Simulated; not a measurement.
# Au2Bi6Cs2, r2SCAN: a self-consistent calculation at fixed positions

Program: an electronic-structure code (development build), plane waves with its own PAW datasets. The cell is a known structure type with other elements put in, at an estimated volume, with no exact symmetry. It was generated, and needn't be a real material.

## Input

Lengths are in Å, energies in eV and positions fractional. Keys for the starting density, mixing and convergence are left out.

```yaml
crystal:
  lattice:
    - [-0.07927923, 7.89789022, -0.06350528]
    - [7.91957475, -0.07927923, -0.02133442]
    - [3.93571849, 3.9556545, -5.75708742]
  atoms:
    - { symbol: Au, position: [0.986365, 0.98893, 0.015619] }
    - { symbol: Au, position: [0.500947, 0.512738, 0.995165] }
    - { symbol: Bi, position: [0.23519, 0.237126, 0.991431] }
    - { symbol: Bi, position: [0.231553, 0.765283, 0.009178] }
    - { symbol: Bi, position: [0.774837, 0.789754, 0.990535] }
    - { symbol: Bi, position: [0.769814, 0.226058, 0.006935] }
    - { symbol: Bi, position: [0.718421, 0.723173, 0.552664] }
    - { symbol: Bi, position: [0.297572, 0.283457, 0.428966] }
    - { symbol: Cs, position: [0.754469, 0.258502, 0.489366] }
    - { symbol: Cs, position: [0.260579, 0.747286, 0.508439] }
kpoints:
  mp_grid: { grid: [3, 3, 3], shift: [0.0, 0.0, 0.0] }
magnetization:
  spin_polarized: false
scf:
  occupations: { method: fermi_dirac, width: 0.01 }
  lower_state_search: "off"
hamiltonian:
  pseudopotentials: { kind: paw }
  xc: r2scan
basis:
  ecutwfc: 500
```

## Result

- Free energy: -112162.1963 eV per cell, -11216.2196 eV per atom (its zero depends on the PAW datasets)
- Energy extrapolated to zero smearing: -112162.1953 eV per cell
- Valence electrons: 146
- k-points at the start of the run: 14
- Spin: not polarised

Electrons near each atom are the smooth valence density's integral over a sphere (radii in Å: Au 1.40, Bi 1.40, Cs 1.40). The spheres may overlap, only waves up to 11 Å⁻¹ are summed, and the values aren't ionic charges.

| Atom | Electrons |
|---|---|
| Au 1 | 18.29 |
| Au 2 | 18.11 |
| Bi 3 | 12.81 |
| Bi 4 | 12.81 |
| Bi 5 | 12.92 |
| Bi 6 | 12.84 |
| Bi 7 | 12.85 |
| Bi 8 | 12.86 |
| Cs 9 | 6.70 |
| Cs 10 | 6.70 |

Long-wave Fourier components of the smooth valence density, as its integral over the cell times exp(-iG·r), in electrons:

| h k l | d, Å | Re | Im |
|---|---|---|---|
| 1 0 1 | 6.546 | 3.49 | -0.79 |
| 0 1 1 | 6.526 | 2.05 | -0.02 |
| 0 1 0 | 6.491 | 2.03 | 2.37 |
| 1 0 0 | 6.447 | -0.41 | 1.76 |
| 0 0 1 | 5.714 | 46.4 | -2.36 |
| 1 -1 0 | 5.648 | 45.1 | 3.16 |
| 1 1 1 | 5.536 | 45.3 | 1.13 |
| 1 -1 1 | 4.032 | 19.0 | 3.44 |
| 1 1 2 | 4.007 | 19.4 | -3.82 |
| 1 -1 -1 | 4.002 | 20.1 | 3.06 |
| 0 2 1 | 3.959 | 19.1 | 0.88 |
| 2 0 1 | 3.948 | 18.3 | 0.94 |
| 1 1 0 | 3.946 | 20.0 | 4.36 |
| 1 0 2 | 3.453 | 12.0 | -1.53 |

This state isn't known to be the ground state.
